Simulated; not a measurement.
# Br2Gd2O2, PBE0: a self-consistent calculation at fixed positions

Program: an electronic-structure code (development build), plane waves with its own PAW datasets. The cell is a known structure type with other elements put in, then strained and with its atoms displaced. It was generated, and needn't be a real material.

## Input

Lengths are in Å, energies in eV and positions fractional. Keys for the starting density, mixing and convergence are left out.

```yaml
crystal:
  lattice:
    - [4.024934, 0.061902, 0.133837]
    - [0.061902, 3.91815, 0.041719]
    - [0.293828, 0.091592, 8.770217]
  atoms:
    - { symbol: Br, position: [0.992549, 0.497248, 0.664915] }
    - { symbol: Br, position: [0.506936, 0.013893, 0.325703] }
    - { symbol: Gd, position: [0.975072, 0.503081, 0.133626], spin: 7.0 }
    - { symbol: Gd, position: [0.510729, 0.990243, 0.868247], spin: -7.0 }
    - { symbol: O, position: [0.98541, 0.005982, 0.005619] }
    - { symbol: O, position: [0.500602, 0.496647, 0.99657] }
kpoints:
  mp_grid: { grid: [3, 3, 1], shift: [0, 0, 0] }
magnetization:
  spin_polarized: true
scf:
  occupations: { method: cold, width: 0.0277 }
hamiltonian:
  pseudopotentials: { kind: paw }
  xc: pbe0
basis:
  ecutwfc: 420
```

## Result

The hybrid ran on the mesh above. Its free energy and density were then corrected to a 5×5×2 mesh, by adding the change that a PBE run showed between the two meshes.

- Free energy: -25383.9286 eV per cell, -4230.6548 eV per atom (its zero depends on the PAW datasets)
- Valence electrons: 62
- k-points at the start of the run: 5
- Spin: collinear
- Total spin moment of the cell: about 0.0 μB

Electrons near each atom are the smooth valence density's integral over a sphere (radii in Å: Br 1.40, Gd 1.40, O 0.95). The spheres may overlap, only waves up to 11 Å⁻¹ are summed, and the values aren't ionic charges. The spin moments are the program's own, from other spheres that don't overlap.

| Atom | Electrons | Spin moment, μB |
|---|---|---|
| Br 1 | 6.09 | 0.01 |
| Br 2 | 6.11 | -0.01 |
| Gd 3 | 15.66 | 6.86 |
| Gd 4 | 15.65 | -6.85 |
| O 5 | 5.77 | 0.00 |
| O 6 | 5.78 | 0.00 |

Long-wave Fourier components of the smooth valence density, as the integral over the cell of the density times exp(-iG·r), in electrons:

| h k l | d, Å | Re | Im |
|---|---|---|---|
| 0 0 1 | 8.754 | 27.7 | -0.39 |
| 0 0 2 | 4.377 | 3.41 | -0.44 |
| 1 0 0 | 4.017 | -0.15 | 3.78 |
| 0 1 0 | 3.916 | -0.04 | 0.25 |
| 1 0 1 | 3.746 | 0.41 | -8.90 |
| 0 1 1 | 3.601 | -0.33 | 11.0 |
| 1 0 -1 | 3.562 | -1.19 | 13.0 |
| 0 1 -1 | 3.549 | 0.89 | -9.88 |
| 1 0 2 | 3.062 | 1.01 | -26.5 |
| 0 1 2 | 2.947 | -0.31 | 24.4 |
| 0 0 3 | 2.918 | -2.03 | 0.58 |
| 0 1 -2 | 2.891 | 0.25 | -24.2 |
| 1 0 -2 | 2.866 | -0.91 | 24.7 |
| 1 1 0 | 2.847 | -15.9 | -0.81 |

This state isn't known to be the ground state. The atoms' spin moments are those before the correction to the finer mesh.
